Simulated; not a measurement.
# Hg8O4Cl4, a composed functional: a self-consistent calculation at fixed positions

Program: an electronic-structure code (development build), plane waves with its own PAW datasets. The cell is strained, with displaced atoms. It was generated, and needn't be a real material.

## Input

Lengths are in Å, energies in eV and positions fractional. Keys for the starting density, mixing and convergence are left out.

```yaml
crystal:
  lattice:
    - [-0.006329, 5.753646, -0.035971]
    - [2.145115, -2.913113, 5.580747]
    - [7.552888, 0.02585, -5.480226]
  atoms:
    - { symbol: Hg, position: [0.497078, 0.492991, 0.499456] }
    - { symbol: Hg, position: [0.994654, 0.492352, 0.000641] }
    - { symbol: Hg, position: [0.588901, 0.998556, 0.749838] }
    - { symbol: Hg, position: [0.417908, 0.006278, 0.24723] }
    - { symbol: Hg, position: [0.246351, 0.105628, 0.900601] }
    - { symbol: Hg, position: [0.148283, 0.90697, 0.604973] }
    - { symbol: Hg, position: [0.764353, 0.898188, 0.098624] }
    - { symbol: Hg, position: [0.866029, 0.100055, 0.397497] }
    - { symbol: O, position: [0.267625, 0.165626, 0.439772] }
    - { symbol: O, position: [0.108053, 0.836585, 0.059312] }
    - { symbol: O, position: [0.748966, 0.847901, 0.563504] }
    - { symbol: O, position: [0.902567, 0.155094, 0.933809] }
    - { symbol: Cl, position: [0.492935, 0.378177, 0.145523] }
    - { symbol: Cl, position: [0.099311, 0.609562, 0.349455] }
    - { symbol: Cl, position: [0.511141, 0.608294, 0.849564] }
    - { symbol: Cl, position: [0.905475, 0.389296, 0.648755] }
kpoints:
  mp_grid: { grid: [4, 3, 2], shift: [0.0, 0.5, 0.5] }
magnetization:
  spin_polarized: false
scf:
  occupations: { method: fermi_dirac }
  lower_state_search: "off"
hamiltonian:
  pseudopotentials: { kind: paw }
  xc:
    exchange: { pbe: { weight: 1.0, kappa: 0.6, mu: 0.1886 } }
    correlation: lyp
basis:
  ecutwfc: 420
```

## Result

- Free energy: -116471.6156 eV per cell, -7279.4760 eV per atom (its zero depends on the PAW datasets)
- Energy extrapolated to zero smearing: -116471.6156 eV per cell
- Valence electrons: 212
- k-points at the start of the run: 12
- Spin: not polarised

Electrons near each atom are the smooth valence density's integral over a sphere (radii in Å: Hg 1.40, O 0.95, Cl 1.28). The spheres may overlap, only waves up to 11 Å⁻¹ are summed, and the values aren't ionic charges.

| Atom | Electrons |
|---|---|
| Hg 1 | 18.76 |
| Hg 2 | 18.72 |
| Hg 3 | 18.69 |
| Hg 4 | 18.66 |
| Hg 5 | 18.66 |
| Hg 6 | 18.63 |
| Hg 7 | 18.61 |
| Hg 8 | 18.62 |
| O 9 | 5.68 |
| O 10 | 5.63 |
| O 11 | 5.61 |
| O 12 | 5.65 |
| Cl 13 | 6.22 |
| Cl 14 | 6.19 |
| Cl 15 | 6.20 |
| Cl 16 | 6.20 |

Long-wave Fourier components of the smooth valence density, as its integral over the cell times exp(-iG·r), in electrons:

| h k l | d, Å | Re | Im |
|---|---|---|---|
| 0 0 1 | 9.018 | 1.04 | 0.60 |
| 0 1 0 | 5.760 | 50.2 | -3.54 |
| 0 1 -1 | 5.544 | 0.76 | -0.10 |
| 1 -1 0 | 5.170 | 1.46 | -0.84 |
| 1 0 0 | 5.124 | 0.24 | -0.39 |
| 1 -1 1 | 4.732 | -10.5 | -0.21 |
| 1 0 -1 | 4.687 | 8.52 | 1.55 |
| 0 0 2 | 4.509 | 27.1 | -0.63 |
| 0 1 1 | 4.371 | -0.50 | 1.07 |
| 1 -1 -1 | 4.274 | -18.9 | -0.51 |
| 1 0 1 | 4.255 | 19.6 | 0.62 |
| 0 1 -2 | 4.099 | -68.5 | -0.02 |
| 1 -1 2 | 3.615 | 21.9 | 0.91 |
| 1 0 -2 | 3.591 | 22.5 | -0.74 |

This state isn't known to be the ground state.
